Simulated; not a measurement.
# HoNaS2, PBE with spin-orbit coupling: a self-consistent calculation at fixed positions

Program: an electronic-structure code (development build), plane waves with its own PAW datasets. The cell is a known structure type with other elements put in, then strained and with its atoms displaced. It was generated, and needn't be a real material.

## Input

Lengths are in Å, energies in eV and positions fractional. Keys for the starting density, mixing and convergence are left out.

```yaml
crystal:
  lattice:
    - [4.160136, 0.0205, 0.001135]
    - [-2.062314, 3.399682, 0.094596]
    - [-2.072251, 1.310138, 6.53652]
  atoms:
    - { symbol: Ho, position: [0.514268, 0.503295, 0.499069], spin: 4, spin_axis: [-0.29683, 0.18767, 0.93631] }
    - { symbol: Na, position: [0.999132, 0.993111, 0.999987] }
    - { symbol: S, position: [0.23084, 0.768153, 0.723635] }
    - { symbol: S, position: [0.747373, 0.235696, 0.27388] }
kpoints:
  mp_grid: { grid: [5, 5, 3], shift: [0.5, 0.5, 0.5] }
magnetization:
  noncollinear: true
  spin_orbit: true
scf:
  occupations: { method: fermi_dirac }
hamiltonian:
  pseudopotentials: { kind: paw_fr }
  xc: pbe
basis:
  ecutwfc: 420
```

## Result

- Free energy: -14629.9570 eV per cell, -3657.4892 eV per atom (its zero depends on the PAW datasets)
- Energy extrapolated to zero smearing: -14629.9466 eV per cell
- Valence electrons: 42
- k-points at the start of the run: 75
- Spin: spinor wavefunctions
- Total spin moment of the cell: about (0.1, -3.8, -0.1) μB

Electrons near each atom are the smooth valence density's integral over a sphere (radii in Å: Ho 1.40, Na 1.40, S 1.32). The spheres may overlap, only waves up to 11 Å⁻¹ are summed, and the values aren't ionic charges. The spin moments are the program's own, under a smooth weight round each atom that overlaps its neighbours', so an atom can show some of a neighbour's spin and they needn't add up to the total.

| Atom | Electrons | Spin moment (x, y, z), μB |
|---|---|---|
| Ho 1 | 18.81 | 0.12, -3.48, -0.13 |
| Na 2 | 8.25 | 0.00, 0.00, 0.00 |
| S 3 | 5.39 | 0.00, -0.05, 0.00 |
| S 4 | 5.40 | 0.00, -0.05, 0.00 |

Long-wave Fourier components of the smooth valence density, as the integral over the cell of the density times exp(-iG·r), in electrons:

| h k l | d, Å | Re | Im |
|---|---|---|---|
| 0 0 1 | 6.498 | -12.0 | -0.12 |
| 1 0 0 | 3.526 | -7.34 | 1.39 |
| 1 -1 -1 | 3.495 | -7.64 | 0.84 |
| 0 1 0 | 3.324 | -6.71 | 0.59 |
| 1 0 -1 | 3.318 | 14.9 | -1.73 |
| 1 -1 0 | 3.292 | 15.0 | -1.76 |
| 0 1 1 | 3.273 | 14.9 | 0.11 |
| 0 0 2 | 3.249 | 15.2 | 0.08 |
| 1 0 1 | 2.919 | 24.8 | -0.68 |
| 1 -1 -2 | 2.901 | 24.7 | -0.98 |
| 0 1 -1 | 2.721 | 23.1 | -0.14 |
| 0 1 2 | 2.639 | -5.06 | 0.39 |
| 1 0 -2 | 2.594 | -4.68 | 1.33 |
| 1 -1 1 | 2.582 | -4.53 | 0.65 |

This state isn't known to be the ground state. An open f shell has many self-consistent states, and a run often ends in a higher one.
